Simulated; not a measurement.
# Pt3Ti3Ru3, r2SCAN +U: a self-consistent calculation at fixed positions

Program: an electronic-structure code (development build), plane waves with its own PAW datasets. The cell is a known structure type with other elements put in, at an estimated volume. It was generated, and needn't be a real material.

## Input

Lengths are in Å, energies in eV and positions fractional. Keys for the starting density, mixing and convergence are left out.

```yaml
crystal:
  lattice:
    - [6.516953, 0.0, 0.0]
    - [-3.258476, 5.643851, 0.0]
    - [0.0, 0.0, 3.651586]
  atoms:
    - { symbol: Pt, position: [0.2585, 0.0, 0.5] }
    - { symbol: Pt, position: [0.7415, 0.7415, 0.5] }
    - { symbol: Pt, position: [0.0, 0.2585, 0.5] }
    - { symbol: Ti, position: [0.5863, 0.0, 0.0] }
    - { symbol: Ti, position: [0.4137, 0.4137, 0.0] }
    - { symbol: Ti, position: [0.0, 0.5863, 0.0] }
    - { symbol: Ru, position: [0.33333, 0.66667, 0.5] }
    - { symbol: Ru, position: [0.66667, 0.33333, 0.5] }
    - { symbol: Ru, position: [0.0, 0.0, 0.0] }
kpoints:
  mp_grid: { grid: [3, 3, 5], shift: [0.0, 0.0, 0.0] }
magnetization:
  spin_polarized: false
scf:
  occupations: { method: fermi_dirac }
  lower_state_search: "off"
hamiltonian:
  pseudopotentials: { kind: paw }
  xc: r2scan
  hubbard:
    projectors: all-electron-ortho-atomic
    sites: [{ species: Ti, l: d, u_eff: 4.01 }]
basis:
  ecutwfc: 500
```

## Result

- Free energy: -62786.4555 eV per cell, -6976.2728 eV per atom (its zero depends on the PAW datasets)
- Energy extrapolated to zero smearing: -62786.3361 eV per cell
- Valence electrons: 138
- k-points at the start of the run: 9
- Spin: not polarised

Electrons near each atom are the smooth valence density's integral over a sphere (radii in Å: Pt 1.40, Ti 1.40, Ru 1.40). The spheres may overlap, only waves up to 11 Å⁻¹ are summed, and the values aren't ionic charges.

| Atom | Electrons |
|---|---|
| Pt 1 | 17.49 |
| Pt 2 | 17.49 |
| Pt 3 | 17.49 |
| Ti 4 | 10.91 |
| Ti 5 | 10.91 |
| Ti 6 | 10.91 |
| Ru 7 | 15.70 |
| Ru 8 | 15.70 |
| Ru 9 | 15.83 |

Eigenvalues of the Hubbard occupation matrices (for one spin):

- Ti 4 3d: 0.12 0.13 0.19 0.36 0.52
- Ti 5 3d: 0.12 0.13 0.19 0.36 0.52
- Ti 6 3d: 0.12 0.13 0.19 0.36 0.52

Long-wave Fourier components of the smooth valence density, as its integral over the cell times exp(-iG·r), in electrons:

| h k l | d, Å | Re | Im |
|---|---|---|---|
| 0 1 0 | 5.644 | 6.54 | 0.00 |
| 1 0 0 | 5.644 | 6.54 | 0.00 |
| 1 -1 0 | 5.644 | 6.54 | 0.00 |
| 0 0 1 | 3.652 | -24.4 | 0.00 |
| 1 1 0 | 3.259 | 8.79 | -9.84 |
| 1 -2 0 | 3.259 | 8.79 | -9.84 |
| 2 -1 0 | 3.259 | 8.79 | 9.84 |
| 0 1 1 | 3.066 | 4.70 | 0.00 |
| 0 1 -1 | 3.066 | 4.70 | 0.00 |
| 1 0 1 | 3.066 | 4.70 | 0.00 |
| 1 0 -1 | 3.066 | 4.70 | 0.00 |
| 1 -1 1 | 3.066 | 4.70 | 0.00 |
| 1 -1 -1 | 3.066 | 4.70 | 0.00 |
| 0 2 0 | 2.822 | 3.08 | 0.00 |

This state isn't known to be the ground state.
